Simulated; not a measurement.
# K2O6NH3, BLYP: a self-consistent calculation at fixed positions

Program: an electronic-structure code (development build), plane waves with its own PAW datasets. The cell is a known structure type with other elements put in, at an estimated volume. It was generated, and needn't be a real material.

## Input

Lengths are in Å, energies in eV and positions fractional. Keys for the starting density, mixing and convergence are left out.

```yaml
crystal:
  lattice:
    - [3.436604, 5.952372, 0.0]
    - [-3.436604, 5.952372, 0.0]
    - [0.0, 0.0, 3.78425]
  atoms:
    - { symbol: K, position: [0.3333, 0.3334, 0.0] }
    - { symbol: K, position: [0.6667, 0.6666, 0.0] }
    - { symbol: O, position: [0.1796, 0.0, 0.0] }
    - { symbol: O, position: [0.0, 0.8204, 0.0] }
    - { symbol: O, position: [0.8204, 0.1796, 0.0] }
    - { symbol: "N", position: [0.0, 0.0, 0.0] }
    - { symbol: O, position: [0.4486, 0.5514, 0.5] }
    - { symbol: O, position: [0.5514, 0.0, 0.5] }
    - { symbol: O, position: [0.0, 0.4486, 0.5] }
    - { symbol: H, position: [0.308161, 0.691839, 0.5] }
    - { symbol: H, position: [0.691839, 0.0, 0.5] }
    - { symbol: H, position: [0.0, 0.308161, 0.5] }
kpoints:
  mp_grid: { grid: [3, 3, 5], shift: [0.0, 0.0, 0.5] }
magnetization:
  spin_polarized: false
scf:
  occupations: { method: fermi_dirac }
  lower_state_search: "off"
hamiltonian:
  pseudopotentials: { kind: paw }
  xc: blyp
basis:
  ecutwfc: 420
```

## Result

- Free energy: -6929.7292 eV per cell, -577.4774 eV per atom (its zero depends on the PAW datasets)
- Energy extrapolated to zero smearing: -6929.5064 eV per cell
- Valence electrons: 62
- k-points at the start of the run: 12
- Spin: not polarised

Electrons near each atom are the smooth valence density's integral over a sphere (radii in Å: K 1.40, O 0.95, N 1.02, H 0.66). The spheres may overlap, only waves up to 11 Å⁻¹ are summed, and the values aren't ionic charges.

| Atom | Electrons |
|---|---|
| K 1 | 7.86 |
| K 2 | 7.86 |
| O 3 | 5.98 |
| O 4 | 5.98 |
| O 5 | 5.98 |
| N 6 | 6.95 |
| O 7 | 5.66 |
| O 8 | 5.66 |
| O 9 | 5.66 |
| H 10 | 1.07 |
| H 11 | 1.07 |
| H 12 | 1.07 |

Long-wave Fourier components of the smooth valence density, as its integral over the cell times exp(-iG·r), in electrons:

| h k l | d, Å | Re | Im |
|---|---|---|---|
| 0 1 0 | 5.952 | 2.10 | 0.00 |
| 1 0 0 | 5.952 | 2.11 | 0.00 |
| 1 1 0 | 5.952 | 2.11 | 0.00 |
| 0 0 1 | 3.784 | 13.5 | 0.00 |
| 1 -1 0 | 3.437 | 9.34 | 2.53 |
| 1 2 0 | 3.437 | 9.34 | 2.53 |
| 2 1 0 | 3.437 | 9.34 | -2.53 |
| 0 1 1 | 3.193 | 10.3 | 0.00 |
| 0 1 -1 | 3.193 | 10.3 | 0.00 |
| 1 0 1 | 3.193 | 10.3 | 0.00 |
| 1 0 -1 | 3.193 | 10.3 | 0.00 |
| 1 1 1 | 3.193 | 10.3 | 0.00 |
| 1 1 -1 | 3.193 | 10.3 | 0.00 |
| 0 2 0 | 2.976 | 7.93 | 0.00 |

This state isn't known to be the ground state.
